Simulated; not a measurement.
# Tl3Ni2Gd3, LDA: a self-consistent calculation at fixed positions

Program: an electronic-structure code (development build), plane waves with its own PAW datasets. The cell is a crystal's, with a point defect. It was generated, and needn't be a real material.

## Input

Lengths are in Å, energies in eV and positions fractional. Keys for the starting density, mixing and convergence are left out.

```yaml
crystal:
  lattice:
    - [3.895558, 6.725867, 0.009432]
    - [-3.895606, 6.725895, 0.01027]
    - [-0.00042, 0.005699, 3.854236]
  atoms:
    - { symbol: Tl, position: [0.248999, 0.758358, 0.481502] }
    - { symbol: Tl, position: [0.750134, 0.998604, 0.522319] }
    - { symbol: Tl, position: [0.99631, 0.235814, 0.493451] }
    - { symbol: Ni, position: [0.323675, 0.333187, 0.04326] }
    - { symbol: Ni, position: [0.677375, 0.672036, 0.025778] }
    - { symbol: Gd, position: [0.581151, 0.424579, 0.483457] }
    - { symbol: Gd, position: [0.390088, 0.022814, 0.520665] }
    - { symbol: Gd, position: [0.021725, 0.572628, 0.488111] }
kpoints:
  mp_grid: { grid: [3, 3, 5], shift: [0.0, 0.0, 0.5] }
magnetization:
  spin_polarized: false
scf:
  occupations: { method: gaussian, width: 0.1813 }
  lower_state_search: "off"
hamiltonian:
  pseudopotentials: { kind: paw }
  xc: lda
basis:
  ecutwfc: 420
```

## Result

- Free energy: -72343.2883 eV per cell, -9042.9110 eV per atom (its zero depends on the PAW datasets)
- Energy extrapolated to zero smearing: -72342.4256 eV per cell
- Valence electrons: 129
- k-points at the start of the run: 23
- Spin: not polarised

Electrons near each atom are the smooth valence density's integral over a sphere (radii in Å: Tl 1.40, Ni 1.38, Gd 1.40). The spheres may overlap, only waves up to 11 Å⁻¹ are summed, and the values aren't ionic charges.

| Atom | Electrons |
|---|---|
| Tl 1 | 11.55 |
| Tl 2 | 11.44 |
| Tl 3 | 11.54 |
| Ni 4 | 17.39 |
| Ni 5 | 17.25 |
| Gd 6 | 16.05 |
| Gd 7 | 16.08 |
| Gd 8 | 16.03 |

Long-wave Fourier components of the smooth valence density, as its integral over the cell times exp(-iG·r), in electrons:

| h k l | d, Å | Re | Im |
|---|---|---|---|
| 0 1 0 | 6.742 | -16.2 | -2.11 |
| 1 0 0 | 6.742 | -14.0 | -4.22 |
| 1 1 0 | 6.726 | -17.7 | -0.04 |
| 1 -1 0 | 3.896 | 8.68 | -6.53 |
| 1 2 0 | 3.886 | 5.49 | -6.67 |
| 2 1 0 | 3.886 | 5.93 | 8.84 |
| 0 0 1 | 3.854 | -34.1 | -7.29 |
| 0 2 0 | 3.371 | 2.03 | -2.98 |
| 2 0 0 | 3.371 | -5.92 | -1.22 |
| 2 2 0 | 3.363 | 3.35 | -3.42 |
| 0 1 1 | 3.348 | -13.7 | 9.62 |
| 1 1 1 | 3.348 | -15.3 | 1.16 |
| 1 0 1 | 3.348 | -14.6 | 4.92 |
| 1 0 -1 | 3.344 | -10.7 | 1.97 |

This state isn't known to be the ground state.
